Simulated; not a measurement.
# Mo2Mn2Bi4, r2SCANh: a self-consistent calculation at fixed positions

Program: an electronic-structure code (development build), plane waves with its own PAW datasets. The cell is a known structure type with other elements put in, at an estimated volume. It was generated, and needn't be a real material.

## Input

Lengths are in Å, energies in eV and positions fractional. Keys for the starting density, mixing and convergence are left out.

```yaml
crystal:
  lattice:
    - [4.325809, 0.0, 0.0]
    - [0.0, 4.325809, 0.0]
    - [0.0, 0.0, 10.651104]
  atoms:
    - { symbol: Mo, position: [0.0, 0.5, 0.724] }
    - { symbol: Mo, position: [0.5, 0.0, 0.276] }
    - { symbol: Mn, position: [0.0, 0.0, 0.0] }
    - { symbol: Mn, position: [0.5, 0.5, 0.0] }
    - { symbol: Bi, position: [0.0, 0.0, 0.5] }
    - { symbol: Bi, position: [0.5, 0.5, 0.5] }
    - { symbol: Bi, position: [0.0, 0.5, 0.1615] }
    - { symbol: Bi, position: [0.5, 0.0, 0.8385] }
kpoints:
  mp_grid: { grid: [3, 3, 1], shift: [0, 0, 0] }
magnetization:
  spin_polarized: false
scf:
  occupations: { method: fermi_dirac }
hamiltonian:
  pseudopotentials: { kind: paw }
  xc: r2scanh
basis:
  ecutwfc: 500
```

## Result

The hybrid ran on the mesh above. Its free energy and density were then corrected to a 4×4×2 mesh, by adding the change that an r2SCAN run showed between the two meshes.

- Free energy: -67366.7245 eV per cell, -8420.8406 eV per atom (its zero depends on the PAW datasets)
- Valence electrons: 118
- k-points at the start of the run: 3
- Spin: not polarised

Electrons near each atom are the smooth valence density's integral over a sphere (radii in Å: Mo 1.40, Mn 1.40, Bi 1.40). The spheres may overlap, only waves up to 11 Å⁻¹ are summed, and the values aren't ionic charges.

| Atom | Electrons |
|---|---|
| Mo 1 | 12.13 |
| Mo 2 | 12.13 |
| Mn 3 | 14.20 |
| Mn 4 | 14.20 |
| Bi 5 | 12.90 |
| Bi 6 | 12.90 |
| Bi 7 | 12.91 |
| Bi 8 | 12.91 |

Long-wave Fourier components of the smooth valence density, as its integral over the cell times exp(-iG·r), in electrons:

| h k l | d, Å | Re | Im |
|---|---|---|---|
| 0 0 1 | 10.651 | 11.4 | 0.00 |
| 0 0 2 | 5.326 | 18.2 | 0.00 |
| 0 1 1 | 4.008 | 0.00 | -1.93 |
| 0 1 -1 | 4.008 | 0.00 | 1.93 |
| 1 0 1 | 4.008 | 0.00 | 1.93 |
| 1 0 -1 | 4.008 | 0.00 | -1.93 |
| 0 0 3 | 3.550 | -5.46 | 0.00 |
| 0 1 2 | 3.358 | 0.00 | 21.3 |
| 0 1 -2 | 3.358 | 0.00 | -21.3 |
| 1 0 2 | 3.358 | 0.00 | -21.3 |
| 1 0 -2 | 3.358 | 0.00 | 21.3 |
| 1 1 0 | 3.059 | 5.40 | 0.00 |
| 1 -1 0 | 3.059 | 5.40 | 0.00 |
| 1 1 1 | 2.940 | -0.75 | 0.00 |

This state isn't known to be the ground state.
